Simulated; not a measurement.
# ZnRu4Ce, r2SCAN: a self-consistent calculation at fixed positions

Program: an electronic-structure code (development build), plane waves with its own PAW datasets. The cell is a known structure type with other elements put in, at an estimated volume. It was generated, and needn't be a real material.

## Input

Lengths are in Å, energies in eV and positions fractional. Keys for the starting density, mixing and convergence are left out.

```yaml
crystal:
  lattice:
    - [0.0, 3.686711, 3.686711]
    - [3.686711, 0.0, 3.686711]
    - [3.686711, 3.686711, 0.0]
  atoms:
    - { symbol: Zn, position: [0.25, 0.25, 0.25] }
    - { symbol: Ru, position: [0.625, 0.625, 0.625] }
    - { symbol: Ru, position: [0.125, 0.625, 0.625] }
    - { symbol: Ru, position: [0.625, 0.625, 0.125] }
    - { symbol: Ru, position: [0.625, 0.125, 0.625] }
    - { symbol: Ce, position: [0.0, 0.0, 0.0] }
kpoints:
  mp_grid: { grid: [4, 4, 4], shift: [0.0, 0.0, 0.0] }
magnetization:
  spin_polarized: false
scf:
  occupations: { method: methfessel_paxton, width: 0.0532 }
  lower_state_search: "off"
hamiltonian:
  pseudopotentials: { kind: paw }
  xc: r2scan
basis:
  ecutwfc: 500
```

## Result

- Free energy: -33477.7568 eV per cell, -5579.6261 eV per atom (its zero depends on the PAW datasets)
- Energy extrapolated to zero smearing: -33477.7571 eV per cell
- Valence electrons: 88
- k-points at the start of the run: 8
- Spin: not polarised

Electrons near each atom are the smooth valence density's integral over a sphere (radii in Å: Zn 1.40, Ru 1.40, Ce 1.40). The spheres may overlap, only waves up to 11 Å⁻¹ are summed, and the values aren't ionic charges.

| Atom | Electrons |
|---|---|
| Zn 1 | 11.11 |
| Ru 2 | 15.35 |
| Ru 3 | 15.35 |
| Ru 4 | 15.35 |
| Ru 5 | 15.35 |
| Ce 6 | 9.44 |

Long-wave Fourier components of the smooth valence density, as its integral over the cell times exp(-iG·r), in electrons:

| h k l | d, Å | Re | Im |
|---|---|---|---|
| 0 0 1 | 4.257 | -10.2 | 7.52 |
| 0 1 0 | 4.257 | -10.2 | 7.52 |
| 1 0 0 | 4.257 | -10.2 | 7.52 |
| 1 1 1 | 4.257 | -10.2 | -7.52 |
| 0 1 1 | 3.687 | -3.20 | 0.00 |
| 1 0 1 | 3.687 | -3.20 | 0.00 |
| 1 1 0 | 3.687 | -3.20 | 0.00 |
| 1 2 1 | 2.607 | 11.0 | 0.00 |
| 2 1 1 | 2.607 | 11.0 | 0.00 |
| 0 1 -1 | 2.607 | 11.0 | 0.00 |
| 1 0 -1 | 2.607 | 11.0 | 0.00 |
| 1 1 2 | 2.607 | 11.0 | 0.00 |
| 1 -1 0 | 2.607 | 11.0 | 0.00 |
| 0 1 2 | 2.223 | 11.8 | 16.6 |

This state isn't known to be the ground state.
